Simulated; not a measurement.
# Zn2Pb2S2Sb3Ti2Cu, r2SCAN: a self-consistent calculation at fixed positions

Program: an electronic-structure code (development build), plane waves with its own PAW datasets. The cell is a stack of two films. It was generated, and needn't be a real material.

## Input

Lengths are in Å, energies in eV and positions fractional. Keys for the starting density, mixing and convergence are left out.

```yaml
crystal:
  lattice:
    - [6.716446, 0.06319, 0.006639]
    - [0.08415, 9.033193, 0.020069]
    - [0.005506, 0.012498, 5.623399]
  atoms:
    - { symbol: Zn, position: [0.997287, 0.538648, 0.248796] }
    - { symbol: Zn, position: [0.660735, 0.040581, 0.248675] }
    - { symbol: Pb, position: [0.009354, 0.041838, 0.235768] }
    - { symbol: Pb, position: [0.662057, 0.550715, 0.245518] }
    - { symbol: S, position: [0.320745, 0.799477, 0.246776] }
    - { symbol: S, position: [0.323989, 0.288594, 0.238513] }
    - { symbol: Sb, position: [0.421162, 0.120005, 0.627371] }
    - { symbol: Sb, position: [0.906505, 0.349236, 0.62969] }
    - { symbol: Ti, position: [0.414585, 0.460606, 0.641745] }
    - { symbol: Ti, position: [0.910264, 0.996121, 0.642438] }
    - { symbol: Sb, position: [0.16271, 0.730476, 0.817612] }
    - { symbol: Cu, position: [0.658127, 0.730147, 0.836759] }
kpoints:
  mp_grid: { grid: [3, 2, 3], shift: [0.5, 0.5, 0.5] }
magnetization:
  spin_polarized: false
scf:
  occupations: { method: fermi_dirac, width: 0.0384 }
  lower_state_search: "off"
hamiltonian:
  pseudopotentials: { kind: paw }
  xc: r2scan
basis:
  ecutwfc: 500
```

## Result

- Free energy: -63434.3780 eV per cell, -5286.1982 eV per atom (its zero depends on the PAW datasets)
- Energy extrapolated to zero smearing: -63434.3559 eV per cell
- Valence electrons: 152
- k-points at the start of the run: 9
- Spin: not polarised

Electrons near each atom are the smooth valence density's integral over a sphere (radii in Å: Zn 1.40, Pb 1.40, S 1.32, Sb 1.40, Ti 1.40, Cu 1.40). The spheres may overlap, only waves up to 11 Å⁻¹ are summed, and the values aren't ionic charges.

| Atom | Electrons |
|---|---|
| Zn 1 | 11.25 |
| Zn 2 | 11.21 |
| Pb 3 | 12.24 |
| Pb 4 | 12.15 |
| S 5 | 5.08 |
| S 6 | 5.11 |
| Sb 7 | 12.91 |
| Sb 8 | 12.93 |
| Ti 9 | 10.39 |
| Ti 10 | 10.65 |
| Sb 11 | 12.91 |
| Cu 12 | 18.07 |

Long-wave Fourier components of the smooth valence density, as its integral over the cell times exp(-iG·r), in electrons:

| h k l | d, Å | Re | Im |
|---|---|---|---|
| 0 1 0 | 9.032 | -1.06 | 9.15 |
| 1 0 0 | 6.716 | 2.77 | 14.9 |
| 0 0 1 | 5.623 | -13.9 | 6.75 |
| 1 1 0 | 5.438 | -0.92 | -2.62 |
| 1 -1 0 | 5.341 | 8.50 | 2.16 |
| 0 1 1 | 4.783 | -12.8 | 24.5 |
| 0 1 -1 | 4.764 | 7.68 | 28.8 |
| 0 2 0 | 4.516 | 14.6 | -19.1 |
| 1 0 1 | 4.316 | 4.15 | -6.05 |
| 1 0 -1 | 4.307 | -6.19 | 10.9 |
| 1 1 1 | 3.917 | -4.05 | -3.48 |
| 1 1 -1 | 3.901 | -2.55 | -5.12 |
| 1 -1 -1 | 3.875 | 7.13 | -3.87 |
| 1 -1 1 | 3.871 | 0.85 | 7.71 |

This state isn't known to be the ground state.
